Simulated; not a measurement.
# SnSc2C2, r2SCAN: a self-consistent calculation at fixed positions

Program: an electronic-structure code (development build), plane waves with its own PAW datasets. The cell is a known structure type with other elements put in, at an estimated volume. It was generated, and needn't be a real material.

## Input

Lengths are in Å, energies in eV and positions fractional. Keys for the starting density, mixing and convergence are left out.

```yaml
crystal:
  lattice:
    - [0.0, 3.6417, 0.0]
    - [3.6417, 0.0, 0.0]
    - [1.82085, 1.82085, -5.843812]
  atoms:
    - { symbol: Sn, position: [0.0, 0.0, 0.0] }
    - { symbol: Sc, position: [0.34759, 0.34759, 0.30482] }
    - { symbol: Sc, position: [0.65241, 0.65241, 0.69518] }
    - { symbol: C, position: [0.13816, 0.13816, 0.72368] }
    - { symbol: C, position: [0.86184, 0.86184, 0.27632] }
kpoints:
  mp_grid: { grid: [5, 5, 3], shift: [0.0, 0.0, 0.5] }
magnetization:
  spin_polarized: false
scf:
  occupations: { method: gaussian, width: 0.0195 }
  lower_state_search: "off"
hamiltonian:
  pseudopotentials: { kind: paw }
  xc: r2scan
basis:
  ecutwfc: 500
```

## Result

- Free energy: -10816.6801 eV per cell, -2163.3360 eV per atom (its zero depends on the PAW datasets)
- Energy extrapolated to zero smearing: -10816.6800 eV per cell
- Valence electrons: 44
- k-points at the start of the run: 24
- Spin: not polarised

Electrons near each atom are the smooth valence density's integral over a sphere (radii in Å: Sn 1.40, Sc 1.40, C 1.06). The spheres may overlap, only waves up to 11 Å⁻¹ are summed, and the values aren't ionic charges.

| Atom | Electrons |
|---|---|
| Sn 1 | 14.11 |
| Sc 2 | 9.46 |
| Sc 3 | 9.46 |
| C 4 | 4.31 |
| C 5 | 4.31 |

Long-wave Fourier components of the smooth valence density, as its integral over the cell times exp(-iG·r), in electrons:

| h k l | d, Å | Re | Im |
|---|---|---|---|
| 0 0 1 | 5.844 | 4.30 | 0.00 |
| 0 1 0 | 3.477 | 4.69 | 0.00 |
| 0 1 1 | 3.477 | 4.69 | 0.00 |
| 1 0 0 | 3.477 | 4.69 | 0.00 |
| 1 0 1 | 3.477 | 4.69 | 0.00 |
| 0 0 2 | 2.922 | -6.12 | 0.00 |
| 0 1 -1 | 2.660 | 14.3 | 0.00 |
| 1 0 -1 | 2.660 | 14.3 | 0.00 |
| 0 1 2 | 2.660 | 14.3 | 0.00 |
| 1 0 2 | 2.660 | 14.3 | 0.00 |
| 1 1 1 | 2.575 | 22.1 | 0.00 |
| 1 -1 0 | 2.575 | 22.1 | 0.00 |
| 1 1 0 | 2.356 | 2.50 | 0.00 |
| 1 1 2 | 2.356 | 2.50 | 0.00 |

This state isn't known to be the ground state.
